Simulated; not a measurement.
# BaMoB2O6, r2SCAN: a self-consistent calculation at fixed positions

Program: an electronic-structure code (development build), plane waves with its own PAW datasets. The cell is a known structure type with other elements put in, at an estimated volume. It was generated, and needn't be a real material.

## Input

Lengths are in Å, energies in eV and positions fractional. Keys for the starting density, mixing and convergence are left out.

```yaml
crystal:
  lattice:
    - [2.532339, 4.386139, 0.0]
    - [-2.532339, 4.386139, 0.0]
    - [-2.532339, 1.462043, 5.509528]
  atoms:
    - { symbol: Ba, position: [0.0, 0.0, 0.0] }
    - { symbol: Mo, position: [0.5, 0.0, 0.5] }
    - { symbol: B, position: [0.7658, 0.4684, 0.2974] }
    - { symbol: B, position: [0.2342, 0.5316, 0.7026] }
    - { symbol: O, position: [0.0767, 0.2869, 0.2905] }
    - { symbol: O, position: [0.6364, 0.7862, 0.2905] }
    - { symbol: O, position: [0.5774, 0.3459, 0.2905] }
    - { symbol: O, position: [0.9233, 0.7131, 0.7095] }
    - { symbol: O, position: [0.3636, 0.2138, 0.7095] }
    - { symbol: O, position: [0.4226, 0.6541, 0.7095] }
kpoints:
  mp_grid: { grid: [4, 5, 3], shift: [0.5, 0.5, 0.0] }
magnetization:
  spin_polarized: false
scf:
  occupations: { method: fermi_dirac }
  lower_state_search: "off"
hamiltonian:
  pseudopotentials: { kind: paw }
  xc: r2scan
basis:
  ecutwfc: 500
```

## Result

- Free energy: -14665.9774 eV per cell, -1466.5977 eV per atom (its zero depends on the PAW datasets)
- Energy extrapolated to zero smearing: -14665.8839 eV per cell
- Valence electrons: 66
- k-points at the start of the run: 30
- Spin: not polarised

Electrons near each atom are the smooth valence density's integral over a sphere (radii in Å: Ba 1.40, Mo 1.40, B 1.15, O 0.95). The spheres may overlap, only waves up to 11 Å⁻¹ are summed, and the values aren't ionic charges.

| Atom | Electrons |
|---|---|
| Ba 1 | 7.31 |
| Mo 2 | 13.64 |
| B 3 | 5.25 |
| B 4 | 5.25 |
| O 5 | 5.95 |
| O 6 | 5.95 |
| O 7 | 5.95 |
| O 8 | 5.95 |
| O 9 | 5.95 |
| O 10 | 5.95 |

Long-wave Fourier components of the smooth valence density, as its integral over the cell times exp(-iG·r), in electrons:

| h k l | d, Å | Re | Im |
|---|---|---|---|
| 0 0 1 | 5.510 | -14.1 | 0.00 |
| 0 1 1 | 4.239 | -11.0 | 0.00 |
| 1 0 0 | 4.239 | -11.0 | 0.00 |
| 1 1 0 | 4.239 | -11.0 | 0.00 |
| 0 1 0 | 3.874 | 5.33 | 0.00 |
| 1 0 -1 | 3.874 | 5.33 | 0.00 |
| 1 1 1 | 3.874 | 5.33 | 0.00 |
| 1 0 1 | 3.008 | 21.3 | 0.00 |
| 0 1 2 | 3.008 | 21.4 | 0.00 |
| 1 1 -1 | 3.008 | 21.3 | 0.00 |
| 0 0 2 | 2.755 | -14.4 | 0.00 |
| 0 1 -1 | 2.640 | 4.79 | 0.00 |
| 1 0 -2 | 2.640 | 4.79 | 0.00 |
| 1 1 2 | 2.640 | 4.79 | 0.00 |

This state isn't known to be the ground state.
